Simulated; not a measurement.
# NdBC4N4, r2SCAN: a self-consistent calculation at fixed positions

Program: an electronic-structure code (development build), plane waves with its own PAW datasets. The cell is a crystal's, with a point defect. It was generated, and needn't be a real material.

## Input

Lengths are in Å, energies in eV and positions fractional. Keys for the starting density, mixing and convergence are left out.

```yaml
crystal:
  lattice:
    - [6.072051, 0.073117, -0.021547]
    - [0.073117, 6.066241, -0.067718]
    - [-0.021547, -0.067718, 5.850139]
  atoms:
    - { symbol: Nd, position: [0.50361, 0.499214, 0.508441] }
    - { symbol: B, position: [0.000733, 0.995034, 0.002608] }
    - { symbol: C, position: [0.836224, 0.169196, 0.153992] }
    - { symbol: C, position: [0.177715, 0.16574, 0.829373] }
    - { symbol: C, position: [0.175012, 0.8305, 0.164038] }
    - { symbol: C, position: [0.826381, 0.83484, 0.841087] }
    - { symbol: "N", position: [0.710354, 0.308165, 0.305909] }
    - { symbol: "N", position: [0.293665, 0.291118, 0.722829] }
    - { symbol: "N", position: [0.288466, 0.715496, 0.296547] }
    - { symbol: "N", position: [0.703078, 0.723178, 0.703416] }
kpoints:
  mp_grid: { grid: [3, 3, 3], shift: [0.0, 0.0, 0.5] }
magnetization:
  spin_polarized: false
scf:
  occupations: { method: gaussian, width: 0.0442 }
  lower_state_search: standard
hamiltonian:
  pseudopotentials: { kind: paw }
  xc: r2scan
total_charge: -1
basis:
  ecutwfc: 500
```

## Result

- Free energy: -10036.6440 eV per cell, -1003.6644 eV per atom (its zero depends on the PAW datasets)
- Energy extrapolated to zero smearing: -10036.6349 eV per cell
- Valence electrons: 54
- k-points at the start of the run: 14
- Spin: not polarised

Electrons near each atom are the smooth valence density's integral over a sphere (radii in Å: Nd 1.40, B 1.15, C 1.06, N 1.02). The spheres may overlap, only waves up to 11 Å⁻¹ are summed, and the values aren't ionic charges.

| Atom | Electrons |
|---|---|
| Nd 1 | 12.04 |
| B 2 | 3.10 |
| C 3 | 3.89 |
| C 4 | 4.32 |
| C 5 | 4.33 |
| C 6 | 4.20 |
| N 7 | 5.02 |
| N 8 | 5.28 |
| N 9 | 5.24 |
| N 10 | 5.20 |

Long-wave Fourier components of the smooth valence density, as its integral over the cell times exp(-iG·r), in electrons:

| h k l | d, Å | Re | Im |
|---|---|---|---|
| 1 0 0 | 6.071 | -7.15 | 0.28 |
| 0 1 0 | 6.064 | -6.51 | 0.22 |
| 0 0 1 | 5.849 | -6.45 | 0.75 |
| 1 1 0 | 4.343 | 15.1 | -0.61 |
| 0 1 -1 | 4.258 | 15.0 | -0.42 |
| 1 -1 0 | 4.240 | 15.0 | -0.35 |
| 1 0 -1 | 4.226 | 15.1 | 0.34 |
| 1 0 1 | 4.198 | 15.2 | -1.66 |
| 0 1 1 | 4.163 | 15.6 | -0.03 |
| 1 1 -1 | 3.522 | -4.91 | 20.7 |
| 1 1 1 | 3.452 | -6.54 | -19.2 |
| 1 -1 1 | 3.451 | -5.51 | 20.9 |
| 1 -1 -1 | 3.415 | -3.96 | -19.8 |
| 2 0 0 | 3.035 | -8.71 | -0.22 |

This state isn't known to be the ground state.
